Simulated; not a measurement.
# Th2TeN2, r2SCAN: a self-consistent calculation at fixed positions

Program: an electronic-structure code (development build), plane waves with its own PAW datasets. The cell matches entry 2106252 of the Crystallography Open Database, at 0.989 times its volume per atom.

## Input

Lengths are in Å, energies in eV and positions fractional. Keys for the starting density, mixing and convergence are left out.

```yaml
crystal:
  lattice:
    - [0.0, 4.078202, 0.0]
    - [4.078202, 0.0, 0.0]
    - [2.039101, 2.039101, -6.482049]
  atoms:
    - { symbol: Th, position: [0.344, 0.344, 0.312] }
    - { symbol: Th, position: [0.656, 0.656, 0.688] }
    - { symbol: Te, position: [0.0, 0.0, 0.0] }
    - { symbol: "N", position: [0.25, 0.75, 0.5] }
    - { symbol: "N", position: [0.75, 0.25, 0.5] }
kpoints:
  mp_grid: { grid: [5, 5, 3], shift: [0.5, 0.5, 0.5] }
magnetization:
  spin_polarized: false
scf:
  occupations: { method: fermi_dirac }
  lower_state_search: "off"
hamiltonian:
  pseudopotentials: { kind: paw }
  xc: r2scan
basis:
  ecutwfc: 500
```

## Result

- Free energy: -34263.7694 eV per cell, -6852.7539 eV per atom (its zero depends on the PAW datasets)
- Energy extrapolated to zero smearing: -34263.7694 eV per cell
- Valence electrons: 50
- k-points at the start of the run: 24
- Spin: not polarised

Electrons near each atom are the smooth valence density's integral over a sphere (radii in Å: Th 1.40, Te 1.40, N 1.02). The spheres may overlap, only waves up to 11 Å⁻¹ are summed, and the values aren't ionic charges.

| Atom | Electrons |
|---|---|
| Th 1 | 8.63 |
| Th 2 | 8.63 |
| Te 3 | 14.25 |
| N 4 | 4.99 |
| N 5 | 4.99 |

Long-wave Fourier components of the smooth valence density, as its integral over the cell times exp(-iG·r), in electrons:

| h k l | d, Å | Re | Im |
|---|---|---|---|
| 0 0 1 | 6.482 | -2.43 | 0.00 |
| 0 1 0 | 3.890 | 5.03 | 0.00 |
| 0 1 1 | 3.890 | 5.03 | 0.00 |
| 1 0 0 | 3.890 | 5.03 | 0.00 |
| 1 0 1 | 3.890 | 5.03 | 0.00 |
| 0 0 2 | 3.241 | 11.3 | 0.00 |
| 0 1 2 | 2.966 | 16.8 | 0.00 |
| 0 1 -1 | 2.966 | 16.8 | 0.00 |
| 1 0 2 | 2.966 | 16.8 | 0.00 |
| 1 0 -1 | 2.966 | 16.8 | 0.00 |
| 1 1 1 | 2.884 | 9.25 | 0.00 |
| 1 -1 0 | 2.884 | 9.25 | 0.00 |
| 1 1 0 | 2.635 | 12.4 | 0.00 |
| 1 1 2 | 2.635 | 12.4 | 0.00 |

This state isn't known to be the ground state.
